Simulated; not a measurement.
# SnMnCo2, r2SCAN: a self-consistent calculation at fixed positions

Program: an electronic-structure code (development build), plane waves with its own PAW datasets. The cell is strained, with displaced atoms. It was generated, and needn't be a real material.

## Input

Lengths are in Å, energies in eV and positions fractional. Keys for the starting density, mixing and convergence are left out.

```yaml
crystal:
  lattice:
    - [0.018564, 2.961526, 3.069265]
    - [3.10073, -0.013144, 3.100973]
    - [3.070918, 2.963422, 0.016668]
  atoms:
    - { symbol: Sn, position: [0.523937, 0.515631, 0.538044] }
    - { symbol: Mn, position: [0.036204, 0.904898, 0.002749] }
    - { symbol: Co, position: [0.300095, 0.260674, 0.213447] }
    - { symbol: Co, position: [0.714942, 0.787355, 0.783256] }
kpoints:
  mp_grid: { grid: [5, 5, 5], shift: [0.0, 0.0, 0.0] }
magnetization:
  spin_polarized: false
scf:
  occupations: { method: cold, width: 0.0331 }
  lower_state_search: "off"
hamiltonian:
  pseudopotentials: { kind: paw }
  xc: r2scan
basis:
  ecutwfc: 500
```

## Result

- Free energy: -20202.4730 eV per cell, -5050.6183 eV per atom (its zero depends on the PAW datasets)
- Energy extrapolated to zero smearing: -20202.4727 eV per cell
- Valence electrons: 63
- k-points at the start of the run: 63
- Spin: not polarised

Electrons near each atom are the smooth valence density's integral over a sphere (radii in Å: Sn 1.40, Mn 1.40, Co 1.39). The spheres may overlap, only waves up to 11 Å⁻¹ are summed, and the values aren't ionic charges.

| Atom | Electrons |
|---|---|
| Sn 1 | 12.60 |
| Mn 2 | 14.65 |
| Co 3 | 16.88 |
| Co 4 | 16.85 |

Long-wave Fourier components of the smooth valence density, as the integral over the cell of the density times exp(-iG·r), in electrons:

| h k l | d, Å | Re | Im |
|---|---|---|---|
| 0 1 0 | 3.538 | 2.44 | 6.99 |
| 1 1 1 | 3.517 | 1.54 | 8.47 |
| 0 0 1 | 3.493 | 8.33 | 2.05 |
| 1 0 0 | 3.490 | -5.25 | -0.85 |
| 1 1 0 | 3.076 | -6.77 | 6.79 |
| 0 1 1 | 3.076 | -7.55 | 6.51 |
| 1 0 1 | 2.969 | -7.60 | -4.71 |
| 1 2 1 | 2.193 | 28.9 | -3.43 |
| 1 0 -1 | 2.158 | 31.5 | -2.20 |
| 0 1 -1 | 2.142 | 31.9 | 2.17 |
| 1 -1 0 | 2.140 | 30.0 | -4.18 |
| 1 1 2 | 2.132 | 30.9 | -4.56 |
| 2 1 1 | 2.131 | 31.5 | -6.94 |
| 1 2 0 | 1.860 | 1.22 | 6.72 |

This state isn't known to be the ground state. Spin polarisation was switched off, and a magnetic state may lie much lower.
